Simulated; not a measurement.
# Zn2Pr2, PBE: a self-consistent calculation at fixed positions

Program: an electronic-structure code (development build), plane waves with its own PAW datasets. The cell is strained, with displaced atoms. It was generated, and needn't be a real material.

## Input

Lengths are in Å, energies in eV and positions fractional. Keys for the starting density, mixing and convergence are left out.

```yaml
crystal:
  lattice:
    - [7.389664, -0.005803, -0.088102]
    - [-0.002901, 3.716864, 0.007415]
    - [-0.044051, 0.007415, 3.732441]
  atoms:
    - { symbol: Zn, position: [0.004504, 0.99396, 0.986955] }
    - { symbol: Zn, position: [0.501684, 0.994047, 6.6e-05] }
    - { symbol: Pr, position: [0.25877, 0.527923, 0.501297] }
    - { symbol: Pr, position: [0.74842, 0.486685, 0.493967] }
kpoints:
  mp_grid: { grid: [3, 5, 5], shift: [0.5, 0.5, 0.0] }
magnetization:
  spin_polarized: false
scf:
  occupations: { method: fermi_dirac }
  lower_state_search: "off"
hamiltonian:
  pseudopotentials: { kind: paw }
  xc: pbe
basis:
  ecutwfc: 420
```

## Result

- Free energy: -20507.1354 eV per cell, -5126.7839 eV per atom (its zero depends on the PAW datasets)
- Energy extrapolated to zero smearing: -20506.6705 eV per cell
- Valence electrons: 50
- k-points at the start of the run: 38
- Spin: not polarised

Electrons near each atom are the smooth valence density's integral over a sphere (radii in Å: Zn 1.40, Pr 1.40). The spheres may overlap, only waves up to 11 Å⁻¹ are summed, and the values aren't ionic charges.

| Atom | Electrons |
|---|---|
| Zn 1 | 11.19 |
| Zn 2 | 11.23 |
| Pr 3 | 10.42 |
| Pr 4 | 10.41 |

Long-wave Fourier components of the smooth valence density, as its integral over the cell times exp(-iG·r), in electrons:

| h k l | d, Å | Re | Im |
|---|---|---|---|
| 1 0 0 | 7.388 | -0.73 | -0.18 |
| 0 0 1 | 3.732 | 4.32 | 0.56 |
| 0 1 0 | 3.717 | 4.50 | 1.38 |
| 2 0 0 | 3.694 | 4.46 | -0.08 |
| 1 0 -1 | 3.363 | 0.07 | -0.91 |
| 1 -1 0 | 3.322 | -1.25 | -0.19 |
| 1 1 0 | 3.318 | 2.06 | -0.29 |
| 1 0 1 | 3.300 | 0.69 | 0.57 |
| 2 0 -1 | 2.657 | 24.8 | -1.79 |
| 0 1 1 | 2.639 | 24.5 | 0.94 |
| 0 1 -1 | 2.628 | 24.5 | -0.59 |
| 2 -1 0 | 2.622 | 24.5 | -1.18 |
| 2 1 0 | 2.618 | 24.3 | -0.82 |
| 2 0 1 | 2.595 | 24.2 | -0.24 |

This state isn't known to be the ground state.
